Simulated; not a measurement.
# In2Co3Se2, r2SCAN: a self-consistent calculation at fixed positions

Program: an electronic-structure code (development build), plane waves with its own PAW datasets. The cell is a known structure type with other elements put in, then strained and with its atoms displaced. It was generated, and needn't be a real material.

## Input

Lengths are in Å, energies in eV and positions fractional. Keys for the starting density, mixing and convergence are left out.

```yaml
crystal:
  lattice:
    - [0.04856, -3.254073, 4.559188]
    - [2.754313, -1.723329, -4.526124]
    - [3.116793, 1.661307, 4.544074]
  atoms:
    - { symbol: In, position: [0.009532, 0.978034, 0.978343] }
    - { symbol: Co, position: [0.983592, 0.465625, 0.488721] }
    - { symbol: Co, position: [0.490273, 0.984025, 0.492751] }
    - { symbol: Co, position: [0.005403, 0.997868, 0.485421] }
    - { symbol: Se, position: [0.735766, 0.321774, 0.846747] }
    - { symbol: Se, position: [0.28588, 0.722957, 0.15153] }
    - { symbol: In, position: [0.493187, 0.502079, 0.503706] }
kpoints:
  mp_grid: { grid: [4, 4, 4], shift: [0.0, 0.0, 0.0] }
magnetization:
  spin_polarized: false
scf:
  occupations: { method: cold, width: 0.1673 }
  lower_state_search: "off"
hamiltonian:
  pseudopotentials: { kind: paw }
  xc: r2scan
basis:
  ecutwfc: 500
```

## Result

- Free energy: -37574.4251 eV per cell, -5367.7750 eV per atom (its zero depends on the PAW datasets)
- Energy extrapolated to zero smearing: -37574.4345 eV per cell
- Valence electrons: 109
- k-points at the start of the run: 36
- Spin: not polarised

Electrons near each atom are the smooth valence density's integral over a sphere (radii in Å: In 1.40, Co 1.39, Se 1.40). The spheres may overlap, only waves up to 11 Å⁻¹ are summed, and the values aren't ionic charges.

| Atom | Electrons |
|---|---|
| In 1 | 11.29 |
| Co 2 | 16.84 |
| Co 3 | 16.61 |
| Co 4 | 16.64 |
| Se 5 | 15.27 |
| Se 6 | 15.22 |
| In 7 | 11.35 |

Long-wave Fourier components of the smooth valence density, as its integral over the cell times exp(-iG·r), in electrons:

| h k l | d, Å | Re | Im |
|---|---|---|---|
| 0 0 1 | 4.812 | -29.4 | -1.43 |
| 0 1 0 | 4.665 | 6.95 | 1.14 |
| 1 0 0 | 4.643 | 10.6 | -0.63 |
| 1 -1 1 | 4.543 | 10.9 | -2.42 |
| 1 0 1 | 4.088 | -18.3 | 0.55 |
| 1 -1 0 | 4.015 | -18.3 | -1.45 |
| 0 1 -1 | 4.013 | -19.7 | 6.01 |
| 0 1 1 | 2.934 | 14.5 | 0.34 |
| 1 0 -1 | 2.895 | 17.3 | -0.71 |
| 1 -1 2 | 2.872 | 17.3 | 2.60 |
| 1 1 0 | 2.856 | 23.1 | -9.69 |
| 2 -1 1 | 2.800 | 22.7 | -0.34 |
| 1 -2 1 | 2.785 | 22.0 | 4.95 |
| 1 0 2 | 2.502 | -6.00 | 4.95 |

This state isn't known to be the ground state.
